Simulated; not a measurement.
# Sm2Se2Ge4, PBE: a self-consistent calculation at fixed positions

Program: an electronic-structure code (development build), plane waves with its own PAW datasets. The cell is a known structure type with other elements put in, then strained and with its atoms displaced. It was generated, and needn't be a real material.

## Input

Lengths are in Å, energies in eV and positions fractional. Keys for the starting density, mixing and convergence are left out.

```yaml
crystal:
  lattice:
    - [3.938, 0.035544, 0.040748]
    - [1.864636, -11.501704, 0.143909]
    - [-0.040767, 0.042093, -3.950924]
  atoms:
    - { symbol: Sm, position: [0.146779, 0.646778, 0.748611] }
    - { symbol: Sm, position: [0.833192, 0.359216, 0.2497] }
    - { symbol: Se, position: [0.288414, 0.415752, 0.782289] }
    - { symbol: Se, position: [0.711176, 0.594615, 0.23482] }
    - { symbol: Ge, position: [0.954681, 0.149197, 0.768973] }
    - { symbol: Ge, position: [0.104944, 0.858167, 0.26333] }
    - { symbol: Ge, position: [0.583999, 0.866214, 0.751787] }
    - { symbol: Ge, position: [0.404645, 0.142979, 0.301975] }
kpoints:
  mp_grid: { grid: [5, 2, 5], shift: [0.5, 0.0, 0.5] }
magnetization:
  spin_polarized: false
scf:
  occupations: { method: fermi_dirac }
  lower_state_search: "off"
hamiltonian:
  pseudopotentials: { kind: paw }
  xc: pbe
basis:
  ecutwfc: 420
```

## Result

- Free energy: -44603.1218 eV per cell, -5575.3902 eV per atom (its zero depends on the PAW datasets)
- Energy extrapolated to zero smearing: -44602.3850 eV per cell
- Valence electrons: 120
- k-points at the start of the run: 26
- Spin: not polarised

Electrons near each atom are the smooth valence density's integral over a sphere (radii in Å: Sm 1.40, Se 1.40, Ge 1.40). The spheres may overlap, only waves up to 11 Å⁻¹ are summed, and the values aren't ionic charges.

| Atom | Electrons |
|---|---|
| Sm 1 | 13.89 |
| Sm 2 | 13.86 |
| Se 3 | 15.27 |
| Se 4 | 15.28 |
| Ge 5 | 12.76 |
| Ge 6 | 12.68 |
| Ge 7 | 12.68 |
| Ge 8 | 12.73 |

Long-wave Fourier components of the smooth valence density, as its integral over the cell times exp(-iG·r), in electrons:

| h k l | d, Å | Re | Im |
|---|---|---|---|
| 0 1 0 | 11.516 | -11.0 | 0.32 |
| 0 2 0 | 5.758 | -4.31 | -0.04 |
| 0 0 1 | 3.950 | 0.67 | 0.35 |
| 1 0 0 | 3.893 | 6.53 | -3.56 |
| 1 1 0 | 3.869 | -2.74 | -3.73 |
| 0 3 0 | 3.839 | -16.6 | 1.65 |
| 0 1 -1 | 3.761 | -2.54 | -0.10 |
| 0 1 1 | 3.711 | -7.33 | 0.83 |
| 1 -1 0 | 3.530 | -1.64 | -1.86 |
| 1 2 0 | 3.477 | -3.91 | -2.51 |
| 0 2 -1 | 3.290 | 4.29 | 1.71 |
| 0 2 1 | 3.225 | -0.21 | 3.11 |
| 1 -2 0 | 3.020 | -9.57 | 2.79 |
| 1 3 0 | 2.966 | -10.0 | 4.86 |

This state isn't known to be the ground state.
